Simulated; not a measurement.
# Zn3Pr, PBEsol: a self-consistent calculation at fixed positions

Program: an electronic-structure code (development build), plane waves with its own PAW datasets. The cell is a known structure type with other elements put in, then strained and with its atoms displaced. It was generated, and needn't be a real material.

## Input

Lengths are in Å, energies in eV and positions fractional. Keys for the starting density, mixing and convergence are left out.

```yaml
crystal:
  lattice:
    - [4.040322, 0.002397, 0.042602]
    - [0.002397, 4.027834, -0.037423]
    - [0.042602, -0.037423, 4.062954]
  atoms:
    - { symbol: Zn, position: [0.990199, 0.501643, 0.487576] }
    - { symbol: Zn, position: [0.507714, 0.01701, 0.458586] }
    - { symbol: Zn, position: [0.539025, 0.490983, 0.989606] }
    - { symbol: Pr, position: [0.031515, 0.994516, 0.022694] }
kpoints:
  mp_grid: { grid: [5, 5, 5], shift: [0.5, 0.0, 0.0] }
magnetization:
  spin_polarized: false
scf:
  occupations: { method: methfessel_paxton, width: 0.0129 }
  lower_state_search: "off"
hamiltonian:
  pseudopotentials: { kind: paw }
  xc: pbesol
basis:
  ecutwfc: 420
```

## Result

- Free energy: -16683.0922 eV per cell, -4170.7731 eV per atom (its zero depends on the PAW datasets)
- Energy extrapolated to zero smearing: -16683.0922 eV per cell
- Valence electrons: 49
- k-points at the start of the run: 63
- Spin: not polarised

Electrons near each atom are the smooth valence density's integral over a sphere (radii in Å: Zn 1.40, Pr 1.40). The spheres may overlap, only waves up to 11 Å⁻¹ are summed, and the values aren't ionic charges.

| Atom | Electrons |
|---|---|
| Zn 1 | 11.42 |
| Zn 2 | 11.43 |
| Zn 3 | 11.43 |
| Pr 4 | 10.71 |

Long-wave Fourier components of the smooth valence density, as its integral over the cell times exp(-iG·r), in electrons:

| h k l | d, Å | Re | Im |
|---|---|---|---|
| 0 0 1 | 4.062 | -1.48 | -3.81 |
| 1 0 0 | 4.040 | -1.64 | 1.86 |
| 0 1 0 | 4.027 | -1.82 | -1.21 |
| 1 0 1 | 2.895 | -3.30 | 0.34 |
| 0 1 -1 | 2.887 | -2.59 | 3.24 |
| 1 1 0 | 2.854 | -3.18 | -1.53 |
| 1 -1 0 | 2.850 | -3.56 | -4.68 |
| 1 0 -1 | 2.835 | -3.10 | -0.11 |
| 0 1 1 | 2.834 | -2.99 | -2.27 |
| 1 -1 1 | 2.364 | 24.3 | 0.36 |
| 1 1 1 | 2.337 | 24.6 | -0.23 |
| 1 1 -1 | 2.333 | 24.0 | -4.96 |
| 1 -1 -1 | 2.303 | 23.9 | -4.34 |
| 0 0 2 | 2.031 | 20.6 | 4.29 |

This state isn't known to be the ground state.
